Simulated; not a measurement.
# N2CrLi, a composed functional: a self-consistent calculation at fixed positions

Program: an electronic-structure code (development build), plane waves with its own PAW datasets. The cell is a known structure type with other elements put in, at an estimated volume. It was generated, and needn't be a real material.

## Input

Lengths are in Å, energies in eV and positions fractional. Keys for the starting density, mixing and convergence are left out.

```yaml
crystal:
  lattice:
    - [2.79381601, 0.0, 0.0]
    - [-1.3969085, 2.41951581, 0.0]
    - [-1.3969085, 0.80650494, 4.62741088]
  atoms:
    - { symbol: "N", position: [0.2417, 0.7583, 0.7251] }
    - { symbol: "N", position: [0.7583, 0.2417, 0.2749] }
    - { symbol: Cr, position: [0.5, 0.5, 0.5], spin: 3.0 }
    - { symbol: Li, position: [0.0, 0.0, 0.0] }
kpoints:
  mp_grid: { grid: [7, 7, 4], shift: [0, 0, 0] }
magnetization:
  spin_polarized: true
scf:
  occupations: { method: fermi_dirac }
hamiltonian:
  pseudopotentials: { kind: paw }
  xc:
    exchange: pbe
    correlation: pbe
    exx: [{ coeff: 0.185, omega: 0.711 }, { coeff: 0.137 }]
basis:
  ecutwfc: 420
```

## Result

- Free energy: -4350.2965 eV per cell, -1087.5741 eV per atom (its zero depends on the PAW datasets)
- Energy extrapolated to zero smearing: -4350.2909 eV per cell
- Valence electrons: 27
- k-points at the start of the run: 60
- Spin: collinear
- Total spin moment of the cell: about 1.0 μB

Electrons near each atom are the smooth valence density's integral over a sphere (radii in Å: N 1.02, Cr 1.40, Li 1.40). The spheres may overlap, only waves up to 11 Å⁻¹ are summed, and the values aren't ionic charges. The spin moments are the program's own, from other spheres that don't overlap.

| Atom | Electrons | Spin moment, μB |
|---|---|---|
| N 1 | 5.01 | -0.26 |
| N 2 | 5.01 | -0.26 |
| Cr 3 | 15.07 | 1.33 |
| Li 4 | 3.95 | -0.01 |

Long-wave Fourier components of the smooth valence density, as its integral over the cell times exp(-iG·r), in electrons:

| h k l | d, Å | Re | Im |
|---|---|---|---|
| 0 0 1 | 4.627 | -10.4 | 0.00 |
| 0 1 0 | 2.384 | -5.84 | 0.00 |
| 1 0 0 | 2.384 | -5.84 | 0.00 |
| 1 -1 -1 | 2.384 | -5.84 | 0.00 |
| 0 0 2 | 2.314 | 4.23 | 0.00 |
| 0 1 1 | 2.285 | 3.99 | 0.00 |
| 1 -1 0 | 2.285 | 3.99 | 0.00 |
| 1 0 -1 | 2.285 | 3.99 | 0.00 |
| 1 -1 -2 | 1.985 | 12.0 | 0.00 |
| 0 1 -1 | 1.985 | 12.0 | 0.00 |
| 1 0 1 | 1.985 | 12.0 | 0.00 |
| 1 -1 1 | 1.824 | -3.53 | 0.00 |
| 0 1 2 | 1.824 | -3.55 | 0.00 |
| 1 0 -2 | 1.824 | -3.54 | 0.00 |

This state isn't known to be the ground state.
